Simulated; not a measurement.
# YO6Ba2Nb, PBEsol: a self-consistent calculation at fixed positions

Program: an electronic-structure code (development build), plane waves with its own PAW datasets. The cell is strained, with displaced atoms. It was generated, and needn't be a real material. It carries a charge of +1 e.

## Input

Lengths are in Å, energies in eV and positions fractional. Keys for the starting density, mixing and convergence are left out.

```yaml
crystal:
  lattice:
    - [0.088126, 4.324728, 4.336607]
    - [4.30064, -0.028266, 4.453]
    - [4.262192, 4.402673, 0.010181]
  atoms:
    - { symbol: "Y", position: [0.010184, 0.996626, 0.004736] }
    - { symbol: O, position: [0.741161, 0.245965, 0.277005] }
    - { symbol: O, position: [0.249725, 0.729393, 0.267764] }
    - { symbol: O, position: [0.27511, 0.73114, 0.730253] }
    - { symbol: O, position: [0.716619, 0.282651, 0.720983] }
    - { symbol: O, position: [0.269094, 0.268394, 0.717539] }
    - { symbol: O, position: [0.734384, 0.734696, 0.262787] }
    - { symbol: Ba, position: [0.253294, 0.230971, 0.251315] }
    - { symbol: Ba, position: [0.754466, 0.742403, 0.754666] }
    - { symbol: Nb, position: [0.507629, 0.495151, 0.501022] }
kpoints:
  mp_grid: { grid: [4, 4, 4], shift: [0.0, 0.5, 0.0] }
magnetization:
  spin_polarized: false
scf:
  occupations: { method: cold, width: 0.0599 }
  lower_state_search: "off"
hamiltonian:
  pseudopotentials: { kind: paw }
  xc: pbesol
total_charge: 1
basis:
  ecutwfc: 420
```

## Result

- Free energy: -23404.6547 eV per cell, -2340.4655 eV per atom (its zero depends on the PAW datasets)
- Energy extrapolated to zero smearing: -23404.6560 eV per cell
- Valence electrons: 79
- k-points at the start of the run: 32
- Spin: not polarised

Electrons near each atom are the smooth valence density's integral over a sphere (radii in Å: Y 1.40, O 0.95, Ba 1.40, Nb 1.40). The spheres may overlap, only waves up to 11 Å⁻¹ are summed, and the values aren't ionic charges.

| Atom | Electrons |
|---|---|
| Y 1 | 8.96 |
| O 2 | 5.62 |
| O 3 | 5.57 |
| O 4 | 5.62 |
| O 5 | 5.65 |
| O 6 | 5.58 |
| O 7 | 5.58 |
| Ba 8 | 7.27 |
| Ba 9 | 7.27 |
| Nb 10 | 11.91 |

Long-wave Fourier components of the smooth valence density, as the integral over the cell of the density times exp(-iG·r), in electrons:

| h k l | d, Å | Re | Im |
|---|---|---|---|
| 0 1 0 | 5.072 | -4.84 | -0.02 |
| 1 1 1 | 5.032 | -5.11 | -0.53 |
| 0 0 1 | 5.012 | -6.45 | -0.33 |
| 1 0 0 | 4.895 | -5.20 | -0.11 |
| 1 1 0 | 4.387 | 15.8 | 0.02 |
| 1 0 1 | 4.377 | 15.9 | -2.42 |
| 0 1 1 | 4.236 | 15.7 | -0.56 |
| 0 1 -1 | 3.137 | 11.2 | 3.50 |
| 1 2 1 | 3.093 | 10.4 | 0.33 |
| 1 1 2 | 3.062 | 10.6 | -0.70 |
| 2 1 1 | 3.061 | 10.5 | -3.77 |
| 1 -1 0 | 3.026 | 10.4 | -1.91 |
| 1 0 -1 | 3.003 | 10.3 | 1.03 |
| 1 2 0 | 2.674 | -0.75 | -0.36 |

This state isn't known to be the ground state.
